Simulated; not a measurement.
# O3PbTi, a composed functional: a self-consistent calculation at fixed positions

Program: an electronic-structure code (development build), plane waves with its own PAW datasets. The cell is strained, with displaced atoms. It was generated, and needn't be a real material.

## Input

Lengths are in Å, energies in eV and positions fractional. Keys for the starting density, mixing and convergence are left out.

```yaml
crystal:
  lattice:
    - [3.96834835, 0.00255537, 0.00041026]
    - [0.00255537, 3.96271387, 0.0047726]
    - [0.00043452, 0.00505488, 4.1971343]
  atoms:
    - { symbol: O, position: [0.48211542, 0.99049573, 0.61762627], spin: 0.0 }
    - { symbol: O, position: [0.00549615, 0.49002115, 0.61224998], spin: 0.0 }
    - { symbol: O, position: [0.49463023, 0.48260527, 0.15732867], spin: 0.0 }
    - { symbol: Pb, position: [0.0115444, 0.98053554, 0.02469912], spin: 0.0 }
    - { symbol: Ti, position: [0.48065331, 0.52543094, 0.52976352], spin: 1.0 }
kpoints:
  mp_grid: { grid: [3, 3, 3], shift: [0, 0, 0] }
magnetization:
  spin_polarized: true
scf:
  occupations: { method: fermi_dirac }
hamiltonian:
  pseudopotentials: { kind: paw }
  xc:
    exchange: pbe
    correlation: pbe
    exx: [{ coeff: 0.176, omega: 0.422 }, { coeff: 0.057 }]
basis:
  ecutwfc: 420
```

## Result

The hybrid ran on the mesh above. Its free energy and density were then corrected to a 5×5×4 mesh, by adding the change that a PBE run showed between the two meshes.

- Free energy: -16112.7080 eV per cell, -3222.5416 eV per atom (its zero depends on the PAW datasets)
- Valence electrons: 44
- k-points at the start of the run: 14
- Spin: collinear, with every site's spin moment under 0.01 μB

Electrons near each atom are the smooth valence density's integral over a sphere (radii in Å: O 0.95, Pb 1.40, Ti 1.40). The spheres may overlap, only waves up to 11 Å⁻¹ are summed, and the values aren't ionic charges.

| Atom | Electrons |
|---|---|
| O 1 | 5.72 |
| O 2 | 5.71 |
| O 3 | 5.89 |
| Pb 4 | 11.75 |
| Ti 5 | 12.74 |

Long-wave Fourier components of the smooth valence density, as the integral over the cell of the density times exp(-iG·r), in electrons:

| h k l | d, Å | Re | Im |
|---|---|---|---|
| 0 0 1 | 4.197 | -4.20 | 2.71 |
| 1 0 0 | 3.968 | -4.27 | -2.66 |
| 0 1 0 | 3.963 | -4.28 | 1.94 |
| 0 1 1 | 2.885 | 11.0 | 0.92 |
| 1 0 1 | 2.884 | 11.7 | 1.94 |
| 1 0 -1 | 2.883 | 10.9 | -0.46 |
| 0 1 -1 | 2.878 | 11.9 | -1.88 |
| 1 1 0 | 2.806 | 9.39 | -0.16 |
| 1 -1 0 | 2.802 | 8.98 | 0.46 |
| 1 1 1 | 2.335 | 8.29 | -6.40 |
| 1 -1 -1 | 2.332 | 8.25 | 4.88 |
| 1 1 -1 | 2.331 | 6.22 | 9.03 |
| 1 -1 1 | 2.329 | 6.58 | -10.7 |
| 0 0 2 | 2.099 | 8.62 | -12.7 |

This state isn't known to be the ground state. A hybrid can settle in a wrong state on a partly filled d or f shell, so these values are doubtful.
